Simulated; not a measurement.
# Cs2Cu4I6, r2SCAN: a self-consistent calculation at fixed positions

Program: an electronic-structure code (development build), plane waves with its own PAW datasets. The cell is a slab in vacuum. It was generated, and needn't be a real material.

## Input

Lengths are in Å, energies in eV and positions fractional. Keys for the starting density, mixing and convergence are left out.

```yaml
crystal:
  lattice:
    - [8.531772, 0.0, 0.0]
    - [-1.858884, 8.353993, 0.0]
    - [0.0, 0.0, 21.98528289]
  atoms:
    - { symbol: Cs, position: [0.691861, 0.333682, 0.60997217] }
    - { symbol: Cs, position: [0.276138, 0.673138, 0.44959957] }
    - { symbol: Cu, position: [0.850701, 0.866123, 0.39622729] }
    - { symbol: Cu, position: [0.128492, 0.122783, 0.55930806] }
    - { symbol: Cu, position: [0.148811, 0.170103, 0.38662227] }
    - { symbol: Cu, position: [0.861822, 0.875181, 0.55348755] }
    - { symbol: I, position: [0.10169, 0.900171, 0.60531879] }
    - { symbol: I, position: [0.877561, 0.118319, 0.47197455] }
    - { symbol: I, position: [0.574723, 0.854442, 0.61337773] }
    - { symbol: I, position: [0.38186, 0.135287, 0.48048305] }
    - { symbol: I, position: [0.82314, 0.609913, 0.47732316] }
    - { symbol: I, position: [0.164025, 0.407785, 0.60473595] }
kpoints:
  mp_grid: { grid: [2, 2, 1], shift: [0.0, 0.5, 0.0] }
magnetization:
  spin_polarized: false
scf:
  occupations: { method: fermi_dirac, width: 0.0172 }
  lower_state_search: "off"
hamiltonian:
  pseudopotentials: { kind: paw }
  xc: r2scan
efield:
  axis: 3
  dipole_correction: true
basis:
  ecutwfc: 500
```

## Result

- Free energy: -83067.3957 eV per cell, -6922.2830 eV per atom (its zero depends on the PAW datasets)
- Energy extrapolated to zero smearing: -83067.3934 eV per cell
- Valence electrons: 196
- k-points at the start of the run: 2
- Spin: not polarised

Electrons near each atom are the smooth valence density's integral over a sphere (radii in Å: Cs 1.40, Cu 1.40, I 1.40). The spheres may overlap, only waves up to 11 Å⁻¹ are summed, and the values aren't ionic charges.

| Atom | Electrons |
|---|---|
| Cs 1 | 6.67 |
| Cs 2 | 6.67 |
| Cu 3 | 18.03 |
| Cu 4 | 18.86 |
| Cu 5 | 17.96 |
| Cu 6 | 18.53 |
| I 7 | 15.44 |
| I 8 | 15.04 |
| I 9 | 15.08 |
| I 10 | 15.06 |
| I 11 | 15.08 |
| I 12 | 15.13 |

Long-wave Fourier components of the smooth valence density, as its integral over the cell times exp(-iG·r), in electrons:

| h k l | d, Å | Re | Im |
|---|---|---|---|
| 0 0 1 | 21.985 | -169 | 16.6 |
| 0 0 2 | 10.993 | 101 | -24.8 |
| 0 1 0 | 8.354 | 58.8 | -1.39 |
| 1 0 0 | 8.328 | 55.4 | -1.07 |
| 0 1 1 | 7.809 | -57.1 | 1.19 |
| 0 1 -1 | 7.809 | -44.4 | 2.89 |
| 1 0 1 | 7.788 | -43.3 | -5.65 |
| 1 0 -1 | 7.788 | -53.3 | 3.13 |
| 0 0 3 | 7.328 | -23.1 | 21.7 |
| 1 -1 0 | 6.666 | 68.2 | 4.66 |
| 0 1 2 | 6.651 | 39.3 | -4.67 |
| 0 1 -2 | 6.651 | 21.5 | -2.93 |
| 1 0 2 | 6.638 | 20.4 | 10.8 |
| 1 0 -2 | 6.638 | 39.0 | 3.29 |

This state isn't known to be the ground state.
